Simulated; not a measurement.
# Sb2Na2Ti2OF, PBE: a self-consistent calculation at fixed positions

Program: an electronic-structure code (development build), plane waves with its own PAW datasets. The cell is a crystal's, with a point defect. It was generated, and needn't be a real material.

## Input

Lengths are in Å, energies in eV and positions fractional. Keys for the starting density, mixing and convergence are left out.

```yaml
crystal:
  lattice:
    - [0.034081, 4.179864, 0.078485]
    - [4.315076, 0.034081, -0.111609]
    - [2.397092, 1.950498, -8.344703]
  atoms:
    - { symbol: Sb, position: [0.14523, 0.142866, 0.754453] }
    - { symbol: Sb, position: [0.934952, 0.862453, 0.280492] }
    - { symbol: Na, position: [0.313237, 0.276236, 0.374343] }
    - { symbol: Na, position: [0.689652, 0.67318, 0.613855] }
    - { symbol: Ti, position: [0.453434, 0.947885, 0.003132] }
    - { symbol: Ti, position: [0.026876, 0.432385, 0.007809] }
    - { symbol: O, position: [0.520799, 0.519464, 0.983569] }
    - { symbol: F, position: [0.302078, 0.790923, 0.450521] }
kpoints:
  mp_grid: { grid: [5, 5, 2], shift: [0.0, 0.5, 0.0] }
magnetization:
  spin_polarized: false
scf:
  occupations: { method: fermi_dirac }
  lower_state_search: "off"
hamiltonian:
  pseudopotentials: { kind: paw }
  xc: pbe
basis:
  ecutwfc: 420
```

## Result

- Free energy: -22320.7182 eV per cell, -2790.0898 eV per atom (its zero depends on the PAW datasets)
- Energy extrapolated to zero smearing: -22320.6437 eV per cell
- Valence electrons: 85
- k-points at the start of the run: 26
- Spin: not polarised

Electrons near each atom are the smooth valence density's integral over a sphere (radii in Å: Sb 1.40, Na 1.40, Ti 1.40, O 0.95, F 0.96). The spheres may overlap, only waves up to 11 Å⁻¹ are summed, and the values aren't ionic charges.

| Atom | Electrons |
|---|---|
| Sb 1 | 13.22 |
| Sb 2 | 13.18 |
| Na 3 | 8.56 |
| Na 4 | 8.34 |
| Ti 5 | 11.05 |
| Ti 6 | 10.89 |
| O 7 | 5.68 |
| F 8 | 6.72 |

Long-wave Fourier components of the smooth valence density, as its integral over the cell times exp(-iG·r), in electrons:

| h k l | d, Å | Re | Im |
|---|---|---|---|
| 0 0 1 | 8.315 | 6.75 | -2.44 |
| 0 1 1 | 4.227 | 5.32 | -9.98 |
| 0 0 2 | 4.157 | 7.39 | 8.28 |
| 0 1 0 | 4.120 | 6.31 | 4.78 |
| 1 0 0 | 4.088 | 4.52 | -13.7 |
| 1 0 1 | 4.015 | 1.16 | -2.42 |
| 0 1 2 | 3.494 | -8.67 | 11.3 |
| 1 0 -1 | 3.399 | -1.25 | 3.61 |
| 0 1 -1 | 3.318 | -10.8 | -4.74 |
| 1 0 2 | 3.276 | -5.66 | -1.56 |
| 1 1 1 | 3.026 | 15.6 | -8.94 |
| 1 -1 0 | 2.974 | 15.6 | -1.58 |
| 1 -1 -1 | 2.858 | -10.0 | 2.77 |
| 1 1 2 | 2.853 | -14.8 | -5.60 |

This state isn't known to be the ground state.
